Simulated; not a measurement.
# OLa, PBE: a self-consistent calculation at fixed positions

Program: an electronic-structure code (development build), plane waves with its own PAW datasets. The cell is a known structure type with other elements put in, at an estimated volume. It was generated, and needn't be a real material.

## Input

Lengths are in Å, energies in eV and positions fractional. Keys for the starting density, mixing and convergence are left out.

```yaml
crystal:
  lattice:
    - [0.0, 2.684937, 2.684937]
    - [2.684937, 0.0, 2.684937]
    - [2.684937, 2.684937, 0.0]
  atoms:
    - { symbol: O, position: [0.5, 0.5, 0.5] }
    - { symbol: La, position: [0.0, 0.0, 0.0] }
kpoints:
  mp_grid: { grid: [6, 6, 6], shift: [0.0, 0.0, 0.0] }
magnetization:
  spin_polarized: false
scf:
  occupations: { method: tetrahedron }
  lower_state_search: "off"
hamiltonian:
  pseudopotentials: { kind: paw }
  xc: pbe
basis:
  ecutwfc: 420
```

## Result

- Free energy: -6820.5533 eV per cell, -3410.2766 eV per atom (its zero depends on the PAW datasets)
- Valence electrons: 17
- k-points at the start of the run: 16
- Spin: not polarised

Electrons near each atom are the smooth valence density's integral over a sphere (radii in Å: O 0.95, La 1.40). The spheres may overlap, only waves up to 11 Å⁻¹ are summed, and the values aren't ionic charges.

| Atom | Electrons |
|---|---|
| O 1 | 5.56 |
| La 2 | 8.24 |

Long-wave Fourier components of the smooth valence density, as its integral over the cell times exp(-iG·r), in electrons:

| h k l | d, Å | Re | Im |
|---|---|---|---|
| 0 0 1 | 3.100 | -0.35 | 0.00 |
| 0 1 0 | 3.100 | -0.35 | 0.00 |
| 1 0 0 | 3.100 | -0.35 | 0.00 |
| 1 1 1 | 3.100 | -0.35 | 0.00 |
| 0 1 1 | 2.685 | 7.43 | 0.00 |
| 1 0 1 | 2.685 | 7.43 | 0.00 |
| 1 1 0 | 2.685 | 7.43 | 0.00 |
| 0 1 -1 | 1.899 | 3.88 | 0.00 |
| 1 0 -1 | 1.899 | 3.88 | 0.00 |
| 1 1 2 | 1.899 | 3.88 | 0.00 |
| 1 2 1 | 1.899 | 3.88 | 0.00 |
| 1 -1 0 | 1.899 | 3.88 | 0.00 |
| 2 1 1 | 1.899 | 3.88 | 0.00 |
| 0 1 2 | 1.619 | -1.65 | 0.00 |

This state isn't known to be the ground state.
